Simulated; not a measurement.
# PdCo, a composed functional: a self-consistent calculation at fixed positions

Program: an electronic-structure code (development build), plane waves with its own PAW datasets. The cell is a known structure type with other elements put in, at an estimated volume. It was generated, and needn't be a real material.

## Input

Lengths are in Å, energies in eV and positions fractional. Keys for the starting density, mixing and convergence are left out.

```yaml
crystal:
  lattice:
    - [3.015639, 0.0, 0.0]
    - [0.0, 3.015639, 0.0]
    - [0.0, 0.0, 3.015639]
  atoms:
    - { symbol: Pd, position: [0.5, 0.5, 0.5] }
    - { symbol: Co, position: [0.0, 0.0, 0.0] }
kpoints:
  mp_grid: { grid: [6, 6, 6], shift: [0.0, 0.0, 0.0] }
magnetization:
  spin_polarized: false
scf:
  occupations: { method: fermi_dirac }
  lower_state_search: "off"
hamiltonian:
  pseudopotentials: { kind: paw }
  xc: { exchange: r2scan, correlation: pbesol }
basis:
  ecutwfc: 500
```

## Result

- Free energy: -12128.6165 eV per cell, -6064.3083 eV per atom (its zero depends on the PAW datasets)
- Energy extrapolated to zero smearing: -12128.5436 eV per cell
- Valence electrons: 35
- k-points at the start of the run: 20
- Spin: not polarised

Electrons near each atom are the smooth valence density's integral over a sphere (radii in Å: Pd 1.40, Co 1.39). The spheres may overlap, only waves up to 11 Å⁻¹ are summed, and the values aren't ionic charges.

| Atom | Electrons |
|---|---|
| Pd 1 | 17.48 |
| Co 2 | 16.56 |

Long-wave Fourier components of the smooth valence density, as the integral over the cell of the density times exp(-iG·r), in electrons:

| h k l | d, Å | Re | Im |
|---|---|---|---|
| 0 0 1 | 3.016 | 0.93 | 0.00 |
| 0 1 0 | 3.016 | 0.93 | 0.00 |
| 1 0 0 | 3.016 | 0.93 | 0.00 |
| 0 1 1 | 2.132 | 18.2 | 0.00 |
| 0 1 -1 | 2.132 | 18.2 | 0.00 |
| 1 0 1 | 2.132 | 18.2 | 0.00 |
| 1 0 -1 | 2.132 | 18.2 | 0.00 |
| 1 1 0 | 2.132 | 18.2 | 0.00 |
| 1 -1 0 | 2.132 | 18.2 | 0.00 |
| 1 1 1 | 1.741 | 2.58 | 0.00 |
| 1 1 -1 | 1.741 | 2.58 | 0.00 |
| 1 -1 1 | 1.741 | 2.58 | 0.00 |
| 1 -1 -1 | 1.741 | 2.58 | 0.00 |
| 0 0 2 | 1.508 | 11.5 | 0.00 |

This state isn't known to be the ground state. Spin polarisation was switched off, and a magnetic state may lie much lower.
